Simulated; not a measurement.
# Ga12Fe4, a composed functional: a self-consistent calculation at fixed positions

Program: an electronic-structure code (development build), plane waves with its own PAW datasets. The cell matches entry 1534868 of the Crystallography Open Database, at 0.987 times its volume per atom.

## Input

Lengths are in Å, energies in eV and positions fractional. Keys for the starting density, mixing and convergence are left out.

```yaml
crystal:
  lattice:
    - [6.235046, 0.0, 0.0]
    - [0.0, 6.235046, 0.0]
    - [0.0, 0.0, 6.525553]
  atoms:
    - { symbol: Ga, position: [0.15558, 0.15558, 0.23796] }
    - { symbol: Ga, position: [0.34442, 0.65558, 0.73796] }
    - { symbol: Ga, position: [0.84442, 0.84442, 0.23796] }
    - { symbol: Ga, position: [0.65558, 0.34442, 0.73796] }
    - { symbol: Ga, position: [0.65558, 0.34442, 0.26204] }
    - { symbol: Ga, position: [0.84442, 0.84442, 0.76204] }
    - { symbol: Ga, position: [0.34442, 0.65558, 0.26204] }
    - { symbol: Ga, position: [0.15558, 0.15558, 0.76204] }
    - { symbol: Ga, position: [0.5, 0.0, 0.0] }
    - { symbol: Ga, position: [0.5, 0.0, 0.5] }
    - { symbol: Ga, position: [0.0, 0.5, 0.5] }
    - { symbol: Ga, position: [0.0, 0.5, 0.0] }
    - { symbol: Fe, position: [0.8437, 0.1563, 0.0] }
    - { symbol: Fe, position: [0.3437, 0.3437, 0.5] }
    - { symbol: Fe, position: [0.1563, 0.8437, 0.0] }
    - { symbol: Fe, position: [0.6563, 0.6563, 0.5] }
kpoints:
  mp_grid: { grid: [3, 3, 3], shift: [0.5, 0.5, 0.5] }
magnetization:
  spin_polarized: false
scf:
  occupations: { method: gaussian, width: 0.0141 }
  lower_state_search: "off"
hamiltonian:
  pseudopotentials: { kind: paw }
  xc: { exchange: r2scan, correlation: pbesol }
basis:
  ecutwfc: 500
```

## Result

- Free energy: -63505.6235 eV per cell, -3969.1015 eV per atom (its zero depends on the PAW datasets)
- Energy extrapolated to zero smearing: -63505.6235 eV per cell
- Valence electrons: 220
- k-points at the start of the run: 6
- Spin: not polarised

Electrons near each atom are the smooth valence density's integral over a sphere (radii in Å: Ga 1.40, Fe 1.40). The spheres may overlap, only waves up to 11 Å⁻¹ are summed, and the values aren't ionic charges.

| Atom | Electrons |
|---|---|
| Ga 1 | 12.14 |
| Ga 2 | 12.14 |
| Ga 3 | 12.14 |
| Ga 4 | 12.14 |
| Ga 5 | 12.14 |
| Ga 6 | 12.14 |
| Ga 7 | 12.14 |
| Ga 8 | 12.14 |
| Ga 9 | 12.18 |
| Ga 10 | 12.18 |
| Ga 11 | 12.18 |
| Ga 12 | 12.18 |
| Fe 13 | 16.29 |
| Fe 14 | 16.29 |
| Fe 15 | 16.29 |
| Fe 16 | 16.29 |

Long-wave Fourier components of the smooth valence density, as its integral over the cell times exp(-iG·r), in electrons:

| h k l | d, Å | Re | Im |
|---|---|---|---|
| 0 1 1 | 4.508 | 34.3 | 0.00 |
| 0 1 -1 | 4.508 | 34.3 | 0.00 |
| 1 0 1 | 4.508 | 34.3 | 0.00 |
| 1 0 -1 | 4.508 | 34.3 | 0.00 |
| 1 1 0 | 4.409 | 0.68 | 0.00 |
| 1 -1 0 | 4.409 | 0.68 | 0.00 |
| 1 1 1 | 3.653 | 31.4 | 0.00 |
| 1 1 -1 | 3.653 | 31.4 | 0.00 |
| 1 -1 1 | 3.653 | -31.4 | 0.00 |
| 1 -1 -1 | 3.653 | -31.4 | 0.00 |
| 0 0 2 | 3.263 | 11.2 | 0.00 |
| 0 2 0 | 3.118 | -9.12 | 0.00 |
| 2 0 0 | 3.118 | -9.12 | 0.00 |
| 1 2 0 | 2.788 | -19.8 | 0.00 |

This state isn't known to be the ground state.
